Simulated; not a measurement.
# Hg3Sr3O6, PBE: a self-consistent calculation at fixed positions

Program: an electronic-structure code (development build), plane waves with its own PAW datasets. The cell is a slab in vacuum. It was generated, and needn't be a real material.

## Input

Lengths are in Å, energies in eV and positions fractional. Keys for the starting density, mixing and convergence are left out.

```yaml
crystal:
  lattice:
    - [3.929852, 0.0, 0.0]
    - [-0.361533, 18.953765, 0.0]
    - [0.0, 0.0, 13.856981]
  atoms:
    - { symbol: Hg, position: [0.701012, 0.668025, 0.12745] }
    - { symbol: Hg, position: [0.304959, 0.332353, 0.053185] }
    - { symbol: Hg, position: [0.176319, 0.996814, 0.201217] }
    - { symbol: Sr, position: [0.762961, 0.171635, 0.137067] }
    - { symbol: Sr, position: [0.286766, 0.840531, 0.053953] }
    - { symbol: Sr, position: [0.20534, 0.496121, 0.195043] }
    - { symbol: O, position: [0.178147, 0.104073, 0.196169] }
    - { symbol: O, position: [0.695641, 0.765784, 0.14212] }
    - { symbol: O, position: [0.309004, 0.436124, 0.046329] }
    - { symbol: O, position: [0.208412, 0.906337, 0.193728] }
    - { symbol: O, position: [0.238736, 0.22496, 0.046525] }
    - { symbol: O, position: [0.744229, 0.559294, 0.128227] }
kpoints:
  mp_grid: { grid: [5, 1, 1], shift: [0.0, 0.0, 0.0] }
magnetization:
  spin_polarized: false
scf:
  occupations: { method: methfessel_paxton, width: 0.02 }
  lower_state_search: "off"
hamiltonian:
  pseudopotentials: { kind: paw }
  xc: pbe
basis:
  ecutwfc: 420
```

## Result

- Free energy: -55473.8849 eV per cell, -4622.8237 eV per atom (its zero depends on the PAW datasets)
- Energy extrapolated to zero smearing: -55473.8848 eV per cell
- Valence electrons: 126
- k-points at the start of the run: 3
- Spin: not polarised

Electrons near each atom are the smooth valence density's integral over a sphere (radii in Å: Hg 1.40, Sr 1.40, O 0.95). The spheres may overlap, only waves up to 11 Å⁻¹ are summed, and the values aren't ionic charges.

| Atom | Electrons |
|---|---|
| Hg 1 | 18.88 |
| Hg 2 | 18.75 |
| Hg 3 | 19.26 |
| Sr 4 | 8.10 |
| Sr 5 | 8.05 |
| Sr 6 | 8.08 |
| O 7 | 5.61 |
| O 8 | 5.61 |
| O 9 | 5.52 |
| O 10 | 5.79 |
| O 11 | 5.55 |
| O 12 | 5.54 |

Long-wave Fourier components of the smooth valence density, as its integral over the cell times exp(-iG·r), in electrons:

| h k l | d, Å | Re | Im |
|---|---|---|---|
| 0 1 0 | 18.954 | 0.57 | -0.75 |
| 0 0 1 | 13.857 | 79.7 | -81.9 |
| 0 1 1 | 11.186 | -3.50 | -14.5 |
| 0 1 -1 | 11.186 | -17.3 | 4.28 |
| 0 2 0 | 9.477 | 0.56 | 0.97 |
| 0 2 1 | 7.822 | -23.5 | -5.42 |
| 0 2 -1 | 7.822 | -4.70 | 19.6 |
| 0 0 2 | 6.928 | -3.06 | -83.9 |
| 0 1 2 | 6.507 | -17.1 | -10.5 |
| 0 1 -2 | 6.507 | -30.0 | -18.4 |
| 0 3 0 | 6.318 | 16.8 | 1.86 |
| 0 3 1 | 5.749 | 11.1 | -9.70 |
| 0 3 -1 | 5.749 | 9.61 | 13.0 |
| 0 2 2 | 5.593 | -39.4 | 24.9 |

This state isn't known to be the ground state.
